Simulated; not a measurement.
# As2Mo2, a composed functional: a self-consistent calculation at fixed positions

Program: an electronic-structure code (development build), plane waves with its own PAW datasets. The cell is a known structure type with other elements put in, at an estimated volume. It was generated, and needn't be a real material.

## Input

Lengths are in Å, energies in eV and positions fractional. Keys for the starting density, mixing and convergence are left out.

```yaml
crystal:
  lattice:
    - [3.99296744, 0.0, 0.0]
    - [-1.99648372, 3.45801563, 0.0]
    - [0.0, 0.0, 5.58436681]
  atoms:
    - { symbol: As, position: [0.3333, 0.6667, 0.25] }
    - { symbol: As, position: [0.6666, 0.3333, 0.75] }
    - { symbol: Mo, position: [0.0, 0.0, 0.0] }
    - { symbol: Mo, position: [0.0, 0.0, 0.5] }
kpoints:
  mp_grid: { grid: [5, 5, 3], shift: [0.0, 0.0, 0.5] }
magnetization:
  spin_polarized: false
scf:
  occupations: { method: fermi_dirac }
  lower_state_search: "off"
hamiltonian:
  pseudopotentials: { kind: paw }
  xc: { exchange: { slater: 0.14, rpbe: 0.86 }, correlation: pbesol }
basis:
  ecutwfc: 420
```

## Result

- Free energy: -19595.7587 eV per cell, -4898.9397 eV per atom (its zero depends on the PAW datasets)
- Energy extrapolated to zero smearing: -19595.6786 eV per cell
- Valence electrons: 58
- k-points at the start of the run: 18
- Spin: not polarised

Electrons near each atom are the smooth valence density's integral over a sphere (radii in Å: As 1.40, Mo 1.40). The spheres may overlap, only waves up to 11 Å⁻¹ are summed, and the values aren't ionic charges.

| Atom | Electrons |
|---|---|
| As 1 | 14.21 |
| As 2 | 14.21 |
| Mo 3 | 12.61 |
| Mo 4 | 12.61 |

Long-wave Fourier components of the smooth valence density, as its integral over the cell times exp(-iG·r), in electrons:

| h k l | d, Å | Re | Im |
|---|---|---|---|
| 0 1 0 | 3.458 | 6.66 | 0.00 |
| 1 0 0 | 3.458 | 6.66 | 0.00 |
| 1 -1 0 | 3.458 | 6.66 | 0.00 |
| 0 1 1 | 2.940 | 17.1 | 0.00 |
| 0 1 -1 | 2.940 | -17.1 | 0.00 |
| 1 0 1 | 2.940 | -17.1 | -0.01 |
| 1 0 -1 | 2.940 | 17.1 | 0.01 |
| 1 -1 1 | 2.940 | 17.1 | 0.01 |
| 1 -1 -1 | 2.940 | -17.1 | -0.01 |
| 0 0 2 | 2.792 | -5.03 | 0.00 |
| 0 1 2 | 2.172 | 17.7 | 0.00 |
| 0 1 -2 | 2.172 | 17.7 | 0.00 |
| 1 0 2 | 2.172 | 17.7 | 0.00 |
| 1 0 -2 | 2.172 | 17.7 | 0.00 |

This state isn't known to be the ground state.
